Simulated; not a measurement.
# HSiGaCa, PBE: a self-consistent calculation at fixed positions

Program: an electronic-structure code (development build), plane waves with its own PAW datasets. The cell matches entry 4124017 of the Crystallography Open Database, at 1.005 times its volume per atom.

## Input

Lengths are in Å, energies in eV and positions fractional. Keys for the starting density, mixing and convergence are left out.

```yaml
crystal:
  lattice:
    - [4.097748, 0.0, 0.0]
    - [-2.048874, 3.548757, 0.0]
    - [0.0, 0.0, 4.770539]
  atoms:
    - { symbol: H, position: [0.6667, 0.3333, 0.925] }
    - { symbol: Si, position: [0.3333, 0.6667, 0.4337] }
    - { symbol: Ga, position: [0.6667, 0.3333, 0.5568] }
    - { symbol: Ca, position: [0.0, 0.0, 0.0] }
kpoints:
  mp_grid: { grid: [5, 5, 4], shift: [0.0, 0.0, 0.5] }
magnetization:
  spin_polarized: false
scf:
  occupations: { method: fermi_dirac }
  lower_state_search: "off"
hamiltonian:
  pseudopotentials: { kind: paw }
  xc: pbe
basis:
  ecutwfc: 420
```

## Result

- Free energy: -6253.0220 eV per cell, -1563.2555 eV per atom (its zero depends on the PAW datasets)
- Energy extrapolated to zero smearing: -6253.0204 eV per cell
- Valence electrons: 28
- k-points at the start of the run: 30
- Spin: not polarised

Electrons near each atom are the smooth valence density's integral over a sphere (radii in Å: H 0.66, Si 1.40, Ga 1.40, Ca 1.40). The spheres may overlap, only waves up to 11 Å⁻¹ are summed, and the values aren't ionic charges.

| Atom | Electrons |
|---|---|
| H 1 | 0.67 |
| Si 2 | 3.38 |
| Ga 3 | 12.27 |
| Ca 4 | 8.43 |

Long-wave Fourier components of the smooth valence density, as its integral over the cell times exp(-iG·r), in electrons:

| h k l | d, Å | Re | Im |
|---|---|---|---|
| 0 0 1 | 4.771 | -4.25 | 3.22 |
| 0 1 0 | 3.549 | 0.13 | -7.77 |
| 1 0 0 | 3.549 | 0.13 | 7.77 |
| 1 -1 0 | 3.549 | 0.12 | -7.77 |
| 0 1 1 | 2.847 | 12.9 | 4.41 |
| 0 1 -1 | 2.847 | 6.30 | 7.40 |
| 1 0 1 | 2.847 | 6.30 | -7.40 |
| 1 0 -1 | 2.847 | 12.9 | -4.41 |
| 1 -1 1 | 2.847 | 12.9 | 4.41 |
| 1 -1 -1 | 2.847 | 6.31 | 7.40 |
| 0 0 2 | 2.385 | 11.1 | -4.44 |
| 1 1 0 | 2.049 | 11.2 | 0.00 |
| 1 -2 0 | 2.049 | 11.2 | 0.00 |
| 2 -1 0 | 2.049 | 11.2 | 0.00 |

This state isn't known to be the ground state.
